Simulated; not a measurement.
# K2Sb2Ag2, r2SCAN: a self-consistent calculation at fixed positions

Program: an electronic-structure code (development build), plane waves with its own PAW datasets. The cell is a known structure type with other elements put in, then strained and with its atoms displaced. It was generated, and needn't be a real material.

## Input

Lengths are in Å, energies in eV and positions fractional. Keys for the starting density, mixing and convergence are left out.

```yaml
crystal:
  lattice:
    - [2.294754, 4.105977, -0.058469]
    - [-2.282969, 4.099172, 0.018686]
    - [-0.151495, -0.045099, 9.105321]
  atoms:
    - { symbol: K, position: [0.936929, 0.018057, 0.005246] }
    - { symbol: K, position: [0.01134, 0.985427, 0.518081] }
    - { symbol: Sb, position: [0.371903, 0.291353, 0.261079] }
    - { symbol: Sb, position: [0.626089, 0.743645, 0.749795] }
    - { symbol: Ag, position: [0.299828, 0.305529, 0.736192] }
    - { symbol: Ag, position: [0.654958, 0.633476, 0.25285] }
kpoints:
  mp_grid: { grid: [5, 5, 2], shift: [0.5, 0.0, 0.5] }
magnetization:
  spin_polarized: false
scf:
  occupations: { method: fermi_dirac, width: 0.0341 }
  lower_state_search: "off"
hamiltonian:
  pseudopotentials: { kind: paw }
  xc: r2scan
basis:
  ecutwfc: 500
```

## Result

- Free energy: -31290.9939 eV per cell, -5215.1656 eV per atom (its zero depends on the PAW datasets)
- Energy extrapolated to zero smearing: -31290.9763 eV per cell
- Valence electrons: 86
- k-points at the start of the run: 25
- Spin: not polarised

Electrons near each atom are the smooth valence density's integral over a sphere (radii in Å: K 1.40, Sb 1.40, Ag 1.40). The spheres may overlap, only waves up to 11 Å⁻¹ are summed, and the values aren't ionic charges.

| Atom | Electrons |
|---|---|
| K 1 | 7.87 |
| K 2 | 7.90 |
| Sb 3 | 13.19 |
| Sb 4 | 13.38 |
| Ag 5 | 18.34 |
| Ag 6 | 18.15 |

Long-wave Fourier components of the smooth valence density, as its integral over the cell times exp(-iG·r), in electrons:

| h k l | d, Å | Re | Im |
|---|---|---|---|
| 0 0 1 | 9.101 | -2.84 | 0.62 |
| 0 0 2 | 4.551 | -41.2 | -2.51 |
| 1 1 0 | 4.102 | -16.4 | -2.14 |
| 1 0 0 | 4.001 | -16.3 | 0.02 |
| 0 1 0 | 3.992 | -5.84 | -2.73 |
| 1 1 -1 | 3.754 | 7.49 | 9.60 |
| 1 1 1 | 3.727 | -5.01 | -8.75 |
| 1 0 -1 | 3.709 | -10.1 | 0.15 |
| 0 1 1 | 3.689 | 4.46 | 7.91 |
| 0 1 -1 | 3.623 | -2.90 | -6.92 |
| 1 0 1 | 3.618 | 11.3 | 8.10 |
| 1 1 -2 | 3.062 | 32.9 | 5.67 |
| 1 0 -2 | 3.057 | 34.8 | 4.90 |
| 0 1 2 | 3.038 | 24.3 | 0.47 |

This state isn't known to be the ground state.
